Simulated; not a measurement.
# Co6Al2B8, PBEsol: a self-consistent calculation at fixed positions

Program: an electronic-structure code (development build), plane waves with its own PAW datasets. The cell is a known structure type with other elements put in, then strained and with its atoms displaced. It was generated, and needn't be a real material.

## Input

Lengths are in Å, energies in eV and positions fractional. Keys for the starting density, mixing and convergence are left out.

```yaml
crystal:
  lattice:
    - [-0.004993, 0.007645, 4.126104]
    - [4.119359, -4.193732, 2.050456]
    - [4.092149, 4.161529, -2.060408]
  atoms:
    - { symbol: Co, position: [0.658888, 0.500206, 0.839066] }
    - { symbol: Co, position: [0.112433, 0.222762, 0.495167] }
    - { symbol: Co, position: [0.334173, 0.512078, 0.195982] }
    - { symbol: Co, position: [0.854365, 0.807793, 0.483107] }
    - { symbol: Co, position: [0.232952, 0.015187, 0.981062] }
    - { symbol: Co, position: [0.769441, 0.987624, 0.028133] }
    - { symbol: Al, position: [0.702104, 0.488131, 0.499225] }
    - { symbol: Al, position: [0.177575, 0.51265, 0.483337] }
    - { symbol: B, position: [0.286957, 0.814001, 0.311107] }
    - { symbol: B, position: [0.119867, 0.676203, 0.869499] }
    - { symbol: B, position: [0.774537, 0.13514, 0.662503] }
    - { symbol: B, position: [0.910947, 0.279332, 0.1303] }
    - { symbol: B, position: [0.277108, 0.278119, 0.840562] }
    - { symbol: B, position: [0.402329, 0.907708, 0.665365] }
    - { symbol: B, position: [0.72338, 0.694586, 0.152494] }
    - { symbol: B, position: [0.484369, 0.148959, 0.28686] }
kpoints:
  mp_grid: { grid: [5, 3, 3], shift: [0.5, 0.5, 0.0] }
magnetization:
  spin_polarized: false
scf:
  occupations: { method: fermi_dirac }
  lower_state_search: "off"
hamiltonian:
  pseudopotentials: { kind: paw }
  xc: pbesol
basis:
  ecutwfc: 420
```

## Result

- Free energy: -32814.0597 eV per cell, -2050.8787 eV per atom (its zero depends on the PAW datasets)
- Energy extrapolated to zero smearing: -32813.9266 eV per cell
- Valence electrons: 132
- k-points at the start of the run: 23
- Spin: not polarised

Electrons near each atom are the smooth valence density's integral over a sphere (radii in Å: Co 1.39, Al 1.40, B 1.15). The spheres may overlap, only waves up to 11 Å⁻¹ are summed, and the values aren't ionic charges.

| Atom | Electrons |
|---|---|
| Co 1 | 17.22 |
| Co 2 | 17.86 |
| Co 3 | 17.74 |
| Co 4 | 17.58 |
| Co 5 | 17.92 |
| Co 6 | 17.68 |
| Al 7 | 4.49 |
| Al 8 | 4.86 |
| B 9 | 2.87 |
| B 10 | 2.58 |
| B 11 | 2.60 |
| B 12 | 2.76 |
| B 13 | 2.68 |
| B 14 | 2.56 |
| B 15 | 2.79 |
| B 16 | 2.70 |

Long-wave Fourier components of the smooth valence density, as its integral over the cell times exp(-iG·r), in electrons:

| h k l | d, Å | Re | Im |
|---|---|---|---|
| 0 1 0 | 5.882 | 7.17 | -0.39 |
| 0 0 1 | 5.836 | 11.1 | -5.15 |
| 0 1 -1 | 4.181 | 4.54 | 0.10 |
| 0 1 1 | 4.106 | 11.1 | 1.32 |
| 1 0 0 | 3.706 | 6.77 | 0.31 |
| 1 1 -1 | 3.695 | -2.99 | -2.20 |
| 1 0 -1 | 3.690 | -5.40 | 0.52 |
| 1 1 0 | 3.683 | 0.84 | -1.05 |
| 0 2 0 | 2.941 | 24.4 | 0.31 |
| 0 0 2 | 2.918 | 30.1 | 4.74 |
| 1 -1 0 | 2.776 | 34.5 | 4.96 |
| 1 2 -1 | 2.764 | 26.7 | -2.78 |
| 1 0 1 | 2.764 | -30.6 | -0.09 |
| 1 -1 -1 | 2.759 | -30.3 | -4.88 |

This state isn't known to be the ground state.
